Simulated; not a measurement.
# K4Pd2P4, a composed functional: a self-consistent calculation at fixed positions

Program: an electronic-structure code (development build), plane waves with its own PAW datasets. The cell is a known structure type with other elements put in, then strained and with its atoms displaced. It was generated, and needn't be a real material.

## Input

Lengths are in Å, energies in eV and positions fractional. Keys for the starting density, mixing and convergence are left out.

```yaml
crystal:
  lattice:
    - [6.611557, -0.025582, 0.042927]
    - [3.332928, -7.041564, 0.011497]
    - [-0.03768, -0.008243, -5.823759]
  atoms:
    - { symbol: K, position: [0.758722, 0.437219, 0.780175] }
    - { symbol: K, position: [0.242593, 0.566039, 0.264135] }
    - { symbol: K, position: [0.411454, 0.155202, 0.722575] }
    - { symbol: K, position: [0.613758, 0.835878, 0.249804] }
    - { symbol: Pd, position: [0.015877, 0.959547, 0.961604] }
    - { symbol: Pd, position: [0.98822, 0.997295, 0.494034] }
    - { symbol: P, position: [0.294567, 0.777544, 0.770078] }
    - { symbol: P, position: [0.705452, 0.205251, 0.260754] }
    - { symbol: P, position: [0.058788, 0.209408, 0.249838] }
    - { symbol: P, position: [0.925503, 0.805992, 0.780261] }
kpoints:
  mp_grid: { grid: [3, 3, 3], shift: [0.5, 0.5, 0.5] }
magnetization:
  spin_polarized: false
scf:
  occupations: { method: fermi_dirac }
  lower_state_search: "off"
hamiltonian:
  pseudopotentials: { kind: paw }
  xc: { exchange: slater, correlation: pbe }
basis:
  ecutwfc: 420
```

## Result

- Free energy: -22332.8817 eV per cell, -2233.2882 eV per atom (its zero depends on the PAW datasets)
- Energy extrapolated to zero smearing: -22332.8723 eV per cell
- Valence electrons: 92
- k-points at the start of the run: 14
- Spin: not polarised

Electrons near each atom are the smooth valence density's integral over a sphere (radii in Å: K 1.40, Pd 1.40, P 1.39). The spheres may overlap, only waves up to 11 Å⁻¹ are summed, and the values aren't ionic charges.

| Atom | Electrons |
|---|---|
| K 1 | 7.84 |
| K 2 | 7.84 |
| K 3 | 7.81 |
| K 4 | 7.82 |
| Pd 5 | 18.09 |
| Pd 6 | 17.54 |
| P 7 | 4.78 |
| P 8 | 4.45 |
| P 9 | 4.39 |
| P 10 | 5.73 |

Long-wave Fourier components of the smooth valence density, as its integral over the cell times exp(-iG·r), in electrons:

| h k l | d, Å | Re | Im |
|---|---|---|---|
| 0 1 0 | 7.029 | 31.0 | 4.82 |
| 1 1 0 | 6.000 | 29.0 | 4.92 |
| 1 0 0 | 5.965 | 25.7 | 0.86 |
| 0 0 1 | 5.823 | -0.04 | 2.94 |
| 0 1 1 | 4.491 | 1.14 | 7.78 |
| 0 1 -1 | 4.478 | -5.09 | 1.65 |
| 1 1 -1 | 4.201 | -3.21 | -4.12 |
| 1 0 -1 | 4.194 | 2.47 | -2.57 |
| 1 1 1 | 4.157 | 4.68 | 2.10 |
| 1 0 1 | 4.140 | -0.63 | 1.82 |
| 1 2 0 | 3.837 | 13.5 | 7.81 |
| 1 -1 0 | 3.809 | 19.8 | -3.39 |
| 0 2 0 | 3.514 | 19.3 | 6.29 |
| 2 1 0 | 3.305 | 40.0 | 0.90 |

This state isn't known to be the ground state.
